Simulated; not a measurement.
# Pb2Ti2O6, PBE +U: a self-consistent calculation at fixed positions

Program: an electronic-structure code (development build), plane waves with its own PAW datasets. The cell matches entry 2107524 of the Crystallography Open Database, at 1.010 times its volume per atom.

## Input

Lengths are in Å, energies in eV and positions fractional. Keys for the starting density, mixing and convergence are left out.

```yaml
crystal:
  lattice:
    - [3.93400664, 3.93400664, 0.0]
    - [0.0, 3.93400664, 4.11600373]
    - [3.93400664, 0.0, 4.11600373]
  atoms:
    - { symbol: Pb, position: [0.0, 0.0, 0.0] }
    - { symbol: Pb, position: [0.5, 0.5, 0.5] }
    - { symbol: Ti, position: [0.23375, 0.26625, 0.26625] }
    - { symbol: Ti, position: [0.73375, 0.76625, 0.76625] }
    - { symbol: O, position: [0.452, 0.048, 0.048] }
    - { symbol: O, position: [0.952, 0.548, 0.548] }
    - { symbol: O, position: [0.452, 0.548, 0.048] }
    - { symbol: O, position: [0.952, 0.048, 0.548] }
    - { symbol: O, position: [0.452, 0.048, 0.548] }
    - { symbol: O, position: [0.952, 0.548, 0.048] }
kpoints:
  mp_grid: { grid: [4, 4, 4], shift: [0.0, 0.5, 0.5] }
magnetization:
  spin_polarized: true
scf:
  occupations: { method: fermi_dirac, width: 0.0423 }
hamiltonian:
  pseudopotentials: { kind: paw }
  xc: pbe
  hubbard:
    projectors: all-electron-ortho-atomic
    sites: [{ species: Ti, l: d, u_eff: 3.59 }]
basis:
  ecutwfc: 420
```

## Result

- Free energy: -32218.7380 eV per cell, -3221.8738 eV per atom (its zero depends on the PAW datasets)
- Energy extrapolated to zero smearing: -32218.7380 eV per cell
- Valence electrons: 88
- k-points at the start of the run: 11
- Spin: collinear, with every site's spin moment under 0.01 μB

Electrons near each atom are the smooth valence density's integral over a sphere (radii in Å: Pb 1.40, Ti 1.40, O 0.95). The spheres may overlap, only waves up to 11 Å⁻¹ are summed, and the values aren't ionic charges.

| Atom | Electrons |
|---|---|
| Pb 1 | 11.81 |
| Pb 2 | 11.81 |
| Ti 3 | 11.85 |
| Ti 4 | 11.85 |
| O 5 | 5.70 |
| O 6 | 5.70 |
| O 7 | 5.71 |
| O 8 | 5.71 |
| O 9 | 5.71 |
| O 10 | 5.71 |

Long-wave Fourier components of the smooth valence density, as its integral over the cell times exp(-iG·r), in electrons:

| h k l | d, Å | Re | Im |
|---|---|---|---|
| 0 1 1 | 4.116 | -6.44 | 9.34 |
| 1 0 1 | 3.934 | -8.57 | 0.00 |
| 1 1 0 | 3.934 | -8.57 | 0.00 |
| 1 0 -1 | 2.844 | 20.3 | -2.19 |
| 1 1 2 | 2.844 | 20.3 | 2.19 |
| 1 2 1 | 2.844 | 20.3 | 2.19 |
| 1 -1 0 | 2.844 | 20.3 | -2.19 |
| 0 1 -1 | 2.782 | 18.5 | 0.00 |
| 2 1 1 | 2.782 | 18.5 | 0.00 |
| 0 0 2 | 2.305 | 17.7 | -10.2 |
| 0 2 0 | 2.305 | 17.7 | -10.2 |
| 2 0 0 | 2.305 | 17.7 | 10.2 |
| 2 2 2 | 2.305 | 17.7 | -10.2 |
| 0 2 2 | 2.058 | 24.7 | -21.7 |

This state isn't known to be the ground state.
